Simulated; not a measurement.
# Sr2CuO2Cl2, a composed functional: a self-consistent calculation at fixed positions

Program: an electronic-structure code (development build), plane waves with its own PAW datasets. The cell is a known structure type with other elements put in, at an estimated volume. It was generated, and needn't be a real material.

## Input

Lengths are in Å, energies in eV and positions fractional. Keys for the starting density, mixing and convergence are left out.

```yaml
crystal:
  lattice:
    - [0.0, 3.86557288, 0.0]
    - [3.86557288, 0.0, 0.0]
    - [1.93278644, 1.93278644, -8.29873027]
  atoms:
    - { symbol: Sr, position: [0.395, 0.395, 0.21] }
    - { symbol: Sr, position: [0.605, 0.605, 0.79] }
    - { symbol: Cu, position: [0.0, 0.0, 0.0] }
    - { symbol: O, position: [0.5, 0.0, 0.0] }
    - { symbol: O, position: [0.0, 0.5, 0.0] }
    - { symbol: Cl, position: [0.147, 0.147, 0.706] }
    - { symbol: Cl, position: [0.853, 0.853, 0.294] }
kpoints:
  mp_grid: { grid: [5, 5, 2], shift: [0.5, 0.5, 0.0] }
magnetization:
  spin_polarized: false
scf:
  occupations: { method: gaussian, width: 0.0188 }
  lower_state_search: "off"
hamiltonian:
  pseudopotentials: { kind: paw }
  xc: { exchange: { pbe: 0.41, b88: 0.59 }, correlation: pbe }
basis:
  ecutwfc: 420
```

## Result

- Free energy: -17042.1130 eV per cell, -2434.5876 eV per atom (its zero depends on the PAW datasets)
- Energy extrapolated to zero smearing: -17042.1125 eV per cell
- Valence electrons: 65
- k-points at the start of the run: 18
- Spin: not polarised

Electrons near each atom are the smooth valence density's integral over a sphere (radii in Å: Sr 1.40, Cu 1.40, O 0.95, Cl 1.28). The spheres may overlap, only waves up to 11 Å⁻¹ are summed, and the values aren't ionic charges.

| Atom | Electrons |
|---|---|
| Sr 1 | 8.16 |
| Sr 2 | 8.16 |
| Cu 3 | 19.46 |
| O 4 | 5.70 |
| O 5 | 5.70 |
| Cl 6 | 6.36 |
| Cl 7 | 6.36 |

Long-wave Fourier components of the smooth valence density, as its integral over the cell times exp(-iG·r), in electrons:

| h k l | d, Å | Re | Im |
|---|---|---|---|
| 0 0 1 | 8.299 | 30.9 | 0.00 |
| 0 0 2 | 4.149 | 7.31 | 0.00 |
| 0 1 0 | 3.765 | 12.0 | 0.00 |
| 0 1 1 | 3.765 | 12.0 | 0.00 |
| 1 0 0 | 3.765 | 12.0 | 0.00 |
| 1 0 1 | 3.765 | 12.0 | 0.00 |
| 0 1 2 | 3.169 | 11.6 | 0.00 |
| 0 1 -1 | 3.169 | 11.6 | 0.00 |
| 1 0 2 | 3.169 | 11.6 | 0.00 |
| 1 0 -1 | 3.169 | 11.6 | 0.00 |
| 0 0 3 | 2.766 | 21.3 | 0.00 |
| 1 1 1 | 2.733 | 19.8 | 0.00 |
| 1 -1 0 | 2.733 | 19.8 | 0.00 |
| 1 1 0 | 2.596 | 5.73 | 0.00 |

This state isn't known to be the ground state.
